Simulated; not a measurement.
# O2HgHf2, a composed functional: a self-consistent calculation at fixed positions

Program: an electronic-structure code (development build), plane waves with its own PAW datasets. The cell is a known structure type with other elements put in, then strained and with its atoms displaced. It was generated, and needn't be a real material.

## Input

Lengths are in Å, energies in eV and positions fractional. Keys for the starting density, mixing and convergence are left out.

```yaml
crystal:
  lattice:
    - [0.002411, 3.627543, -0.017894]
    - [3.644923, 0.002411, 0.025679]
    - [1.78084, 1.84482, -6.047766]
  atoms:
    - { symbol: O, position: [0.136455, 0.136679, 0.725856] }
    - { symbol: O, position: [0.866543, 0.858972, 0.259057] }
    - { symbol: Hg, position: [0.989695, 0.993461, 0.002663] }
    - { symbol: Hf, position: [0.357924, 0.333479, 0.317275] }
    - { symbol: Hf, position: [0.670716, 0.643344, 0.679901] }
kpoints:
  mp_grid: { grid: [5, 5, 3], shift: [0.5, 0.5, 0.0] }
magnetization:
  spin_polarized: false
scf:
  occupations: { method: fermi_dirac }
  lower_state_search: "off"
hamiltonian:
  pseudopotentials: { kind: paw }
  xc: { exchange: r2scan, correlation: pbe }
basis:
  ecutwfc: 500
```

## Result

- Free energy: -46414.9655 eV per cell, -9282.9931 eV per atom (its zero depends on the PAW datasets)
- Energy extrapolated to zero smearing: -46414.9200 eV per cell
- Valence electrons: 84
- k-points at the start of the run: 38
- Spin: not polarised

Electrons near each atom are the smooth valence density's integral over a sphere (radii in Å: O 0.95, Hg 1.40, Hf 1.40). The spheres may overlap, only waves up to 11 Å⁻¹ are summed, and the values aren't ionic charges.

| Atom | Electrons |
|---|---|
| O 1 | 6.02 |
| O 2 | 6.30 |
| Hg 3 | 20.94 |
| Hf 4 | 23.69 |
| Hf 5 | 23.68 |

Long-wave Fourier components of the smooth valence density, as its integral over the cell times exp(-iG·r), in electrons:

| h k l | d, Å | Re | Im |
|---|---|---|---|
| 0 0 1 | 6.051 | -3.03 | -0.52 |
| 0 1 0 | 3.503 | -1.29 | -0.91 |
| 1 0 1 | 3.484 | 0.52 | 2.53 |
| 0 1 1 | 3.476 | 1.01 | -0.85 |
| 1 0 0 | 3.465 | -0.79 | 2.73 |
| 0 0 2 | 3.026 | -18.2 | -1.59 |
| 0 1 -1 | 2.724 | 36.2 | 2.93 |
| 1 0 2 | 2.711 | 36.5 | -2.54 |
| 0 1 2 | 2.686 | 36.4 | 2.26 |
| 1 0 -1 | 2.684 | 35.8 | -1.83 |
| 1 1 1 | 2.573 | 49.6 | 1.11 |
| 1 -1 0 | 2.569 | 49.2 | -4.96 |
| 1 -1 1 | 2.379 | -2.67 | 1.86 |
| 1 1 0 | 2.370 | -2.03 | 1.23 |

This state isn't known to be the ground state.
